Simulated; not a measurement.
# Cs2O4H6, a composed functional: a self-consistent calculation at fixed positions

Program: an electronic-structure code (development build), plane waves with its own PAW datasets. The cell is strained, with displaced atoms. It was generated, and needn't be a real material.

## Input

Lengths are in Å, energies in eV and positions fractional. Keys for the starting density, mixing and convergence are left out.

```yaml
crystal:
  lattice:
    - [-3.9e-05, 4.398348, -0.000587]
    - [4.398676, -3.9e-05, 0.000644]
    - [2.198182, 2.200191, -7.763468]
  atoms:
    - { symbol: Cs, position: [0.866153, 0.126065, 0.753749] }
    - { symbol: Cs, position: [0.124868, 0.874871, 0.252255] }
    - { symbol: O, position: [0.705172, 0.459212, 0.090428] }
    - { symbol: O, position: [0.457683, 0.708949, 0.59027] }
    - { symbol: O, position: [0.294723, 0.537791, 0.912066] }
    - { symbol: O, position: [0.542379, 0.303981, 0.411834] }
    - { symbol: H, position: [0.626717, 0.368564, 0.250192] }
    - { symbol: H, position: [0.379705, 0.634479, 0.744283] }
    - { symbol: H, position: [0.498435, 0.502271, 0.001588] }
    - { symbol: H, position: [0.501007, 0.993196, 0.500442] }
    - { symbol: H, position: [0.997793, 0.502869, 0.997528] }
    - { symbol: H, position: [0.491808, 0.496779, 0.500716] }
kpoints:
  mp_grid: { grid: [4, 4, 3], shift: [0.0, 0.0, 0.5] }
magnetization:
  spin_polarized: false
scf:
  occupations: { method: fermi_dirac }
  lower_state_search: "off"
hamiltonian:
  pseudopotentials: { kind: paw }
  xc: { exchange: { pbe: 0.37, rpw86: 0.63 }, correlation: pbe }
basis:
  ecutwfc: 420
```

## Result

- Free energy: -13793.9648 eV per cell, -1149.4971 eV per atom (its zero depends on the PAW datasets)
- Energy extrapolated to zero smearing: -13793.9648 eV per cell
- Valence electrons: 48
- k-points at the start of the run: 26
- Spin: not polarised

Electrons near each atom are the smooth valence density's integral over a sphere (radii in Å: Cs 1.40, O 0.95, H 0.66). The spheres may overlap, only waves up to 11 Å⁻¹ are summed, and the values aren't ionic charges.

| Atom | Electrons |
|---|---|
| Cs 1 | 6.68 |
| Cs 2 | 6.68 |
| O 3 | 5.75 |
| O 4 | 5.77 |
| O 5 | 5.73 |
| O 6 | 5.75 |
| H 7 | 0.75 |
| H 8 | 0.76 |
| H 9 | 0.68 |
| H 10 | 0.67 |
| H 11 | 0.68 |
| H 12 | 0.69 |

Long-wave Fourier components of the smooth valence density, as its integral over the cell times exp(-iG·r), in electrons:

| h k l | d, Å | Re | Im |
|---|---|---|---|
| 0 0 1 | 7.763 | 0.06 | -0.01 |
| 0 1 0 | 4.232 | -8.73 | 0.04 |
| 1 0 1 | 4.232 | 8.25 | -0.13 |
| 0 1 1 | 4.232 | -8.15 | -0.03 |
| 1 0 0 | 4.231 | -8.71 | 0.18 |
| 0 0 2 | 3.882 | 1.38 | 0.17 |
| 0 1 -1 | 3.352 | -4.76 | -0.47 |
| 1 0 2 | 3.352 | -4.49 | 0.04 |
| 0 1 2 | 3.351 | -4.50 | -0.12 |
| 1 0 -1 | 3.351 | 4.93 | 0.27 |
| 1 -1 0 | 3.110 | 0.39 | 0.03 |
| 1 1 1 | 3.110 | -0.42 | -0.02 |
| 1 -1 1 | 2.888 | -15.9 | -0.22 |
| 1 1 0 | 2.887 | 15.7 | -0.03 |

This state isn't known to be the ground state.
